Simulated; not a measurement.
# WOBr4, B3LYP: a self-consistent calculation at fixed positions

Program: an electronic-structure code (development build), plane waves with its own PAW datasets. The cell is a known structure type with other elements put in, then strained and with its atoms displaced. It was generated, and needn't be a real material.

## Input

Lengths are in Å, energies in eV and positions fractional. Keys for the starting density, mixing and convergence are left out.

```yaml
crystal:
  lattice:
    - [-0.082629, -0.070845, 4.156116]
    - [4.537431, -4.555773, 2.065551]
    - [4.286814, 4.222527, -2.240944]
  atoms:
    - { symbol: W, position: [0.013178, 0.002679, 0.999339] }
    - { symbol: O, position: [0.568525, 0.00364, 0.012736] }
    - { symbol: Br, position: [0.321943, 0.817594, 0.324706] }
    - { symbol: Br, position: [0.146903, 0.676722, 0.808121] }
    - { symbol: Br, position: [0.826698, 0.200326, 0.670138] }
    - { symbol: Br, position: [0.998476, 0.333226, 0.188263] }
kpoints:
  mp_grid: { grid: [3, 2, 2], shift: [0, 0, 0] }
magnetization:
  spin_polarized: false
scf:
  occupations: { method: fermi_dirac }
hamiltonian:
  pseudopotentials: { kind: paw }
  xc: b3lyp
basis:
  ecutwfc: 420
```

## Result

The hybrid ran on the mesh above. Its free energy and density were then corrected to a 5×3×3 mesh, by adding the change that a BLYP run showed between the two meshes.

- Free energy: -22144.5941 eV per cell, -3690.7657 eV per atom (its zero depends on the PAW datasets)
- Valence electrons: 48
- k-points at the start of the run: 8
- Spin: not polarised

Electrons near each atom are the smooth valence density's integral over a sphere (radii in Å: W 1.40, O 0.95, Br 1.40). The spheres may overlap, only waves up to 11 Å⁻¹ are summed, and the values aren't ionic charges.

| Atom | Electrons |
|---|---|
| W 1 | 12.67 |
| O 2 | 5.67 |
| Br 3 | 6.26 |
| Br 4 | 6.15 |
| Br 5 | 6.18 |
| Br 6 | 6.15 |

Long-wave Fourier components of the smooth valence density, as the integral over the cell of the density times exp(-iG·r), in electrons:

| h k l | d, Å | Re | Im |
|---|---|---|---|
| 0 1 0 | 6.434 | 16.0 | -0.42 |
| 0 0 1 | 5.956 | 15.9 | -0.43 |
| 0 1 1 | 4.400 | 11.8 | -0.71 |
| 0 1 -1 | 4.342 | 11.7 | 0.52 |
| 1 0 -1 | 3.817 | 9.73 | -1.97 |
| 1 1 -1 | 3.800 | 9.73 | -2.07 |
| 1 1 0 | 3.696 | 10.3 | -2.18 |
| 1 0 0 | 3.693 | 10.5 | -1.71 |
| 0 2 0 | 3.217 | 3.84 | 0.31 |
| 0 0 2 | 2.978 | 4.02 | -0.88 |
| 1 -1 -1 | 2.931 | 2.34 | 1.21 |
| 1 2 -1 | 2.909 | -5.04 | 5.90 |
| 1 0 -2 | 2.882 | -5.67 | 5.00 |
| 1 2 0 | 2.869 | 1.81 | 1.63 |

This state isn't known to be the ground state.
